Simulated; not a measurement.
# O2Cr2Cs2, PBEsol with spin-orbit coupling: a self-consistent calculation at fixed positions

Program: an electronic-structure code (development build), plane waves with its own PAW datasets. The cell is a known structure type with other elements put in, at an estimated volume. It was generated, and needn't be a real material.

## Input

Lengths are in Å, energies in eV and positions fractional. Keys for the starting density, mixing and convergence are left out.

```yaml
crystal:
  lattice:
    - [5.831604, 0.0, 0.0]
    - [2.915802, -5.060515, 0.0]
    - [0.0, 0.0, -5.027892]
  atoms:
    - { symbol: O, position: [0.8739, 0.2522, 0.75] }
    - { symbol: O, position: [0.1261, 0.7478, 0.25] }
    - { symbol: Cr, position: [0.0, 0.0, 0.0], spin: 3, spin_axis: [0.0, 0.0, -1.0] }
    - { symbol: Cr, position: [0.0, 0.0, 0.5], spin: -3, spin_axis: [0.0, 0.0, -1.0] }
    - { symbol: Cs, position: [0.3285, 0.343, 0.75] }
    - { symbol: Cs, position: [0.6715, 0.657, 0.25] }
kpoints:
  mp_grid: { grid: [4, 4, 4], shift: [0.0, 0.5, 0.0] }
magnetization:
  noncollinear: true
  spin_orbit: true
scf:
  occupations: { method: gaussian, width: 0.0529 }
hamiltonian:
  pseudopotentials: { kind: paw_fr }
  xc: pbesol
basis:
  ecutwfc: 420
```

## Result

- Free energy: -18999.2588 eV per cell, -3166.5431 eV per atom (its zero depends on the PAW datasets)
- Energy extrapolated to zero smearing: -18999.2507 eV per cell
- Valence electrons: 58
- k-points at the start of the run: 18
- Spin: spinor wavefunctions
- Total spin moment of the cell: about (0.0, 0.1, 0.0) μB

Electrons near each atom are the smooth valence density's integral over a sphere (radii in Å: O 0.95, Cr 1.40, Cs 1.40). The spheres may overlap, only waves up to 11 Å⁻¹ are summed, and the values aren't ionic charges. The spin moments are the program's own, under a smooth weight round each atom that overlaps its neighbours', so an atom can show some of a neighbour's spin and they needn't add up to the total.

| Atom | Electrons | Spin moment (x, y, z), μB |
|---|---|---|
| O 1 | 5.76 | 0.00, 0.01, 0.00 |
| O 2 | 5.76 | 0.00, 0.01, 0.00 |
| Cr 3 | 14.21 | 0.00, 0.06, -2.54 |
| Cr 4 | 14.21 | 0.00, 0.06, 2.54 |
| Cs 5 | 6.71 | 0.00, 0.00, 0.00 |
| Cs 6 | 6.71 | 0.00, 0.00, 0.00 |

Long-wave Fourier components of the smooth valence density, as its integral over the cell times exp(-iG·r), in electrons:

| h k l | d, Å | Re | Im |
|---|---|---|---|
| 0 1 0 | 5.061 | 17.1 | 0.00 |
| 1 0 0 | 5.053 | 26.1 | 0.00 |
| 1 1 0 | 5.053 | 26.1 | 0.00 |
| 0 1 1 | 3.567 | 16.6 | 0.00 |
| 0 1 -1 | 3.567 | -16.6 | 0.00 |
| 1 0 1 | 3.564 | 0.09 | 0.00 |
| 1 0 -1 | 3.564 | -0.09 | 0.00 |
| 1 1 1 | 3.564 | -0.09 | 0.00 |
| 1 1 -1 | 3.564 | 0.09 | 0.00 |
| 1 2 0 | 2.920 | 17.6 | 0.00 |
| 1 -1 0 | 2.920 | 17.6 | 0.00 |
| 2 1 0 | 2.916 | 32.8 | 0.00 |
| 0 2 0 | 2.530 | 7.18 | 0.00 |
| 2 0 0 | 2.526 | 14.3 | 0.00 |

This state isn't known to be the ground state.
